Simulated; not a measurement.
# Sm3Mg3Pt2, RPBE: a self-consistent calculation at fixed positions

Program: an electronic-structure code (development build), plane waves with its own PAW datasets. The cell is a crystal's, with a point defect. It was generated, and needn't be a real material.

## Input

Lengths are in Å, energies in eV and positions fractional. Keys for the starting density, mixing and convergence are left out.

```yaml
crystal:
  lattice:
    - [3.793872, 6.725509, 0.000193]
    - [-3.655185, 6.645438, -0.058334]
    - [0.032241, -0.018492, 4.097882]
  atoms:
    - { symbol: Sm, position: [0.39602, 0.597128, 0.034004] }
    - { symbol: Sm, position: [0.587553, 0.995043, 0.011431] }
    - { symbol: Sm, position: [0.985283, 0.419048, 0.022869] }
    - { symbol: Mg, position: [0.784059, 0.227774, 0.465772] }
    - { symbol: Mg, position: [0.254465, 0.015412, 0.500588] }
    - { symbol: Mg, position: [0.976005, 0.800295, 0.579277] }
    - { symbol: Pt, position: [0.381999, 0.282004, 0.522636] }
    - { symbol: Pt, position: [0.692455, 0.617541, 0.561684] }
kpoints:
  mp_grid: { grid: [3, 3, 5], shift: [0.0, 0.0, 0.0] }
magnetization:
  spin_polarized: false
scf:
  occupations: { method: fermi_dirac }
  lower_state_search: "off"
hamiltonian:
  pseudopotentials: { kind: paw }
  xc: rpbe
basis:
  ecutwfc: 420
```

## Result

- Free energy: -55609.3112 eV per cell, -6951.1639 eV per atom (its zero depends on the PAW datasets)
- Energy extrapolated to zero smearing: -55608.0884 eV per cell
- Valence electrons: 114
- k-points at the start of the run: 23
- Spin: not polarised

Electrons near each atom are the smooth valence density's integral over a sphere (radii in Å: Sm 1.40, Mg 1.40, Pt 1.40). The spheres may overlap, only waves up to 11 Å⁻¹ are summed, and the values aren't ionic charges.

| Atom | Electrons |
|---|---|
| Sm 1 | 13.65 |
| Sm 2 | 13.78 |
| Sm 3 | 13.74 |
| Mg 4 | 9.00 |
| Mg 5 | 8.98 |
| Mg 6 | 8.89 |
| Pt 7 | 16.98 |
| Pt 8 | 17.01 |

Long-wave Fourier components of the smooth valence density, as its integral over the cell times exp(-iG·r), in electrons:

| h k l | d, Å | Re | Im |
|---|---|---|---|
| 1 1 0 | 6.684 | -14.4 | -2.28 |
| 1 0 0 | 6.565 | -15.9 | 5.50 |
| 0 1 0 | 6.448 | -11.4 | -4.60 |
| 0 0 1 | 4.097 | -16.3 | 4.56 |
| 2 1 0 | 3.860 | 9.21 | -10.4 |
| 1 2 0 | 3.789 | 2.41 | 18.4 |
| 1 -1 0 | 3.724 | 3.67 | -5.74 |
| 1 1 -1 | 3.507 | -2.80 | 5.39 |
| 1 0 1 | 3.491 | -4.06 | -1.80 |
| 0 1 -1 | 3.487 | -0.33 | 7.81 |
| 1 1 1 | 3.479 | -5.12 | -2.54 |
| 1 0 -1 | 3.461 | 1.75 | -4.04 |
| 0 1 1 | 3.430 | -12.1 | 6.42 |
| 2 2 0 | 3.342 | -3.32 | 2.26 |

This state isn't known to be the ground state.
